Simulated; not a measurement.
# CuSmO2, r2SCAN with spin-orbit coupling: a self-consistent calculation at fixed positions

Program: an electronic-structure code (development build), plane waves with its own PAW datasets. The cell is strained, with displaced atoms. It was generated, and needn't be a real material.

## Input

Lengths are in Å, energies in eV and positions fractional. Keys for the starting density, mixing and convergence are left out.

```yaml
crystal:
  lattice:
    - [1.870414, 3.205655, -0.020578]
    - [-1.81645, 3.174499, -0.002048]
    - [-0.046812, -2.147038, 5.807935]
  atoms:
    - { symbol: Cu, position: [0.985651, 0.983681, 0.006311], spin: 1, spin_axis: [-0.00756, -0.34673, 0.93793] }
    - { symbol: Sm, position: [0.515085, 0.522494, 0.510311], spin: 5, spin_axis: [-0.00756, -0.34673, 0.93793] }
    - { symbol: O, position: [0.109214, 0.134455, 0.31735] }
    - { symbol: O, position: [0.892762, 0.883333, 0.667514] }
kpoints:
  mp_grid: { grid: [6, 6, 3], shift: [0.0, 0.5, 0.5] }
magnetization:
  noncollinear: true
  spin_orbit: true
scf:
  occupations: { method: fermi_dirac }
hamiltonian:
  pseudopotentials: { kind: paw_fr }
  xc: r2scan
basis:
  ecutwfc: 500
```

## Result

- Free energy: -16011.4397 eV per cell, -4002.8599 eV per atom (its zero depends on the PAW datasets)
- Energy extrapolated to zero smearing: -16011.4362 eV per cell
- Valence electrons: 47
- k-points at the start of the run: 108
- Spin: spinor wavefunctions
- Total spin moment of the cell: about (0.0, -1.7, 4.7) μB

Electrons near each atom are the smooth valence density's integral over a sphere (radii in Å: Cu 1.40, Sm 1.40, O 0.95). The spheres may overlap, only waves up to 11 Å⁻¹ are summed, and the values aren't ionic charges. The spin moments are the program's own, under a smooth weight round each atom that overlaps its neighbours', so an atom can show some of a neighbour's spin and they needn't add up to the total.

| Atom | Electrons | Spin moment (x, y, z), μB |
|---|---|---|
| Cu 1 | 18.74 | 0.00, 0.01, -0.03 |
| Sm 2 | 13.71 | -0.04, -1.67, 4.53 |
| O 3 | 5.72 | 0.00, 0.00, 0.01 |
| O 4 | 5.73 | 0.00, -0.02, 0.06 |

Long-wave Fourier components of the smooth valence density, as its integral over the cell times exp(-iG·r), in electrons:

| h k l | d, Å | Re | Im |
|---|---|---|---|
| 0 0 1 | 5.800 | -0.69 | -0.12 |
| 1 0 0 | 3.155 | 13.1 | 2.16 |
| 1 1 -1 | 3.141 | 13.4 | 4.08 |
| 0 1 0 | 3.120 | 12.4 | 2.42 |
| 1 0 -1 | 3.028 | 25.1 | 1.52 |
| 1 1 0 | 2.988 | 23.5 | 0.71 |
| 0 1 -1 | 2.973 | 25.7 | 1.10 |
| 0 0 2 | 2.900 | 17.5 | -2.74 |
| 1 1 -2 | 2.581 | 13.5 | 3.94 |
| 1 0 1 | 2.571 | 13.3 | -0.79 |
| 0 1 1 | 2.567 | 13.0 | -0.60 |
| 1 0 -2 | 2.376 | -1.22 | 2.66 |
| 1 1 1 | 2.343 | -0.54 | 4.01 |
| 0 1 -2 | 2.337 | -1.21 | 3.47 |

This state isn't known to be the ground state. An open f shell has many self-consistent states, and a run often ends in a higher one.
